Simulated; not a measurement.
# Sr2F2Ag2Sb2, PBE0: a self-consistent calculation at fixed positions

Program: an electronic-structure code (development build), plane waves with its own PAW datasets. The cell is a known structure type with other elements put in, then strained and with its atoms displaced. It was generated, and needn't be a real material.

## Input

Lengths are in Å, energies in eV and positions fractional. Keys for the starting density, mixing and convergence are left out.

```yaml
crystal:
  lattice:
    - [4.456467, 0.000448, 0.009557]
    - [0.000448, 4.471869, -0.00716]
    - [0.021057, -0.015775, 9.877272]
  atoms:
    - { symbol: Sr, position: [0.734324, 0.740203, 0.37988] }
    - { symbol: Sr, position: [0.266324, 0.295707, 0.64356] }
    - { symbol: F, position: [0.253926, 0.731754, 0.482241] }
    - { symbol: F, position: [0.764559, 0.170708, 0.497692] }
    - { symbol: Ag, position: [0.280591, 0.75106, 0.991315] }
    - { symbol: Ag, position: [0.766738, 0.232372, 0.994684] }
    - { symbol: Sb, position: [0.219722, 0.292669, 0.190913] }
    - { symbol: Sb, position: [0.711515, 0.769538, 0.841731] }
kpoints:
  mp_grid: { grid: [3, 3, 1], shift: [0, 0, 0] }
magnetization:
  spin_polarized: false
scf:
  occupations: { method: fermi_dirac, width: 0.0444 }
hamiltonian:
  pseudopotentials: { kind: paw }
  xc: pbe0
basis:
  ecutwfc: 420
```

## Result

The hybrid ran on the mesh above. Its free energy and density were then corrected to a 4×4×2 mesh, by adding the change that a PBE run showed between the two meshes.

- Free energy: -36878.6760 eV per cell, -4609.8345 eV per atom (its zero depends on the PAW datasets)
- Valence electrons: 102
- k-points at the start of the run: 5
- Spin: not polarised

Electrons near each atom are the smooth valence density's integral over a sphere (radii in Å: Sr 1.40, F 0.96, Ag 1.40, Sb 1.40). The spheres may overlap, only waves up to 11 Å⁻¹ are summed, and the values aren't ionic charges.

| Atom | Electrons |
|---|---|
| Sr 1 | 8.03 |
| Sr 2 | 7.91 |
| F 3 | 6.75 |
| F 4 | 6.75 |
| Ag 5 | 18.17 |
| Ag 6 | 18.12 |
| Sb 7 | 13.04 |
| Sb 8 | 13.27 |

Long-wave Fourier components of the smooth valence density, as its integral over the cell times exp(-iG·r), in electrons:

| h k l | d, Å | Re | Im |
|---|---|---|---|
| 0 0 1 | 9.877 | 23.4 | 0.28 |
| 0 0 2 | 4.939 | 30.0 | 7.60 |
| 0 1 0 | 4.472 | 0.25 | 1.48 |
| 1 0 0 | 4.456 | -2.84 | 0.12 |
| 0 1 -1 | 4.079 | 10.5 | -2.22 |
| 0 1 1 | 4.069 | -9.46 | 3.46 |
| 1 0 1 | 4.069 | -11.9 | -2.94 |
| 1 0 -1 | 4.056 | 8.81 | 5.73 |
| 0 1 -2 | 3.320 | 32.0 | 1.03 |
| 1 0 2 | 3.316 | -24.2 | 1.44 |
| 0 1 2 | 3.310 | -20.9 | 8.77 |
| 1 0 -2 | 3.301 | 22.0 | 8.43 |
| 0 0 3 | 3.292 | 5.40 | 5.22 |
| 1 1 0 | 3.157 | 9.07 | 0.95 |

This state isn't known to be the ground state.
